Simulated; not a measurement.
# Cu2S2, r2SCAN +U: a self-consistent calculation at fixed positions

Program: an electronic-structure code (development build), plane waves with its own PAW datasets. The cell is a known structure type with other elements put in, at an estimated volume. It was generated, and needn't be a real material.

## Input

Lengths are in Å, energies in eV and positions fractional. Keys for the starting density, mixing and convergence are left out.

```yaml
crystal:
  lattice:
    - [2.83210971, 0.0, 0.0]
    - [0.0, 3.67321496, 0.0]
    - [0.0, 0.0, 6.24410566]
  atoms:
    - { symbol: Cu, position: [0.25, 0.75, 0.4527] }
    - { symbol: Cu, position: [0.75, 0.25, 0.5473] }
    - { symbol: S, position: [0.25, 0.25, 0.2213] }
    - { symbol: S, position: [0.75, 0.75, 0.7787] }
kpoints:
  mp_grid: { grid: [6, 5, 3], shift: [0.5, 0.0, 0.0] }
magnetization:
  spin_polarized: false
scf:
  occupations: { method: fermi_dirac, width: 0.0265 }
  lower_state_search: "off"
hamiltonian:
  pseudopotentials: { kind: paw }
  xc: r2scan
  hubbard:
    projectors: all-electron-ortho-atomic
    sites: [{ species: Cu, l: d, u_eff: 3.81 }]
basis:
  ecutwfc: 500
```

## Result

- Free energy: -15073.0113 eV per cell, -3768.2528 eV per atom (its zero depends on the PAW datasets)
- Energy extrapolated to zero smearing: -15073.0087 eV per cell
- Valence electrons: 50
- k-points at the start of the run: 18
- Spin: not polarised

Electrons near each atom are the smooth valence density's integral over a sphere (radii in Å: Cu 1.40, S 1.32). The spheres may overlap, only waves up to 11 Å⁻¹ are summed, and the values aren't ionic charges.

| Atom | Electrons |
|---|---|
| Cu 1 | 18.97 |
| Cu 2 | 18.97 |
| S 3 | 5.21 |
| S 4 | 5.21 |

Eigenvalues of the Hubbard occupation matrices (for one spin):

- Cu 1 3d: 0.95 0.98 0.98 0.98 0.99
- Cu 2 3d: 0.95 0.98 0.98 0.98 0.99

Long-wave Fourier components of the smooth valence density, as the integral over the cell of the density times exp(-iG·r), in electrons:

| h k l | d, Å | Re | Im |
|---|---|---|---|
| 0 0 1 | 6.244 | -32.0 | 0.00 |
| 0 1 1 | 3.166 | 3.32 | 0.00 |
| 0 1 -1 | 3.166 | -3.32 | 0.00 |
| 0 0 2 | 3.122 | 19.6 | 0.00 |
| 1 0 1 | 2.579 | -11.7 | 0.00 |
| 1 0 -1 | 2.579 | 11.7 | 0.00 |
| 0 1 2 | 2.379 | -15.4 | 0.00 |
| 0 1 -2 | 2.379 | 15.4 | 0.00 |
| 1 1 0 | 2.243 | 22.3 | 0.00 |
| 1 -1 0 | 2.243 | -22.3 | 0.00 |
| 1 1 1 | 2.111 | -23.1 | 0.00 |
| 1 1 -1 | 2.111 | -23.1 | 0.00 |
| 1 -1 1 | 2.111 | 23.1 | 0.00 |
| 1 -1 -1 | 2.111 | 23.1 | 0.00 |

This state isn't known to be the ground state.
